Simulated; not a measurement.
# AgLa, r2SCAN: a self-consistent calculation at fixed positions

Program: an electronic-structure code (development build), plane waves with its own PAW datasets. The cell matches entry 1509429 of the Crystallography Open Database, at 0.941 times its volume per atom.

## Input

Lengths are in Å, energies in eV and positions fractional. Keys for the starting density, mixing and convergence are left out.

```yaml
crystal:
  lattice:
    - [3.7372, 0.0, 0.0]
    - [0.0, 3.7372, 0.0]
    - [0.0, 0.0, 3.7372]
  atoms:
    - { symbol: Ag, position: [0.0, 0.0, 0.0] }
    - { symbol: La, position: [0.5, 0.5, 0.5] }
kpoints:
  mp_grid: { grid: [5, 5, 5], shift: [0.5, 0.5, 0.5] }
magnetization:
  spin_polarized: false
scf:
  occupations: { method: fermi_dirac }
  lower_state_search: "off"
hamiltonian:
  pseudopotentials: { kind: paw }
  xc: r2scan
basis:
  ecutwfc: 500
```

## Result

- Free energy: -13869.1243 eV per cell, -6934.5622 eV per atom (its zero depends on the PAW datasets)
- Energy extrapolated to zero smearing: -13869.0941 eV per cell
- Valence electrons: 30
- k-points at the start of the run: 10
- Spin: not polarised

Electrons near each atom are the smooth valence density's integral over a sphere (radii in Å: Ag 1.40, La 1.40). The spheres may overlap, only waves up to 11 Å⁻¹ are summed, and the values aren't ionic charges.

| Atom | Electrons |
|---|---|
| Ag 1 | 18.16 |
| La 2 | 8.21 |

Long-wave Fourier components of the smooth valence density, as its integral over the cell times exp(-iG·r), in electrons:

| h k l | d, Å | Re | Im |
|---|---|---|---|
| 0 0 1 | 3.737 | 9.08 | 0.00 |
| 0 1 0 | 3.737 | 9.08 | 0.00 |
| 1 0 0 | 3.737 | 9.08 | 0.00 |
| 0 1 1 | 2.643 | 14.5 | 0.00 |
| 0 1 -1 | 2.643 | 14.5 | 0.00 |
| 1 0 1 | 2.643 | 14.5 | 0.00 |
| 1 0 -1 | 2.643 | 14.5 | 0.00 |
| 1 1 0 | 2.643 | 14.5 | 0.00 |
| 1 -1 0 | 2.643 | 14.5 | 0.00 |
| 1 1 1 | 2.158 | 7.18 | 0.00 |
| 1 1 -1 | 2.158 | 7.18 | 0.00 |
| 1 -1 1 | 2.158 | 7.18 | 0.00 |
| 1 -1 -1 | 2.158 | 7.18 | 0.00 |
| 0 0 2 | 1.869 | 8.52 | 0.00 |

This state isn't known to be the ground state.
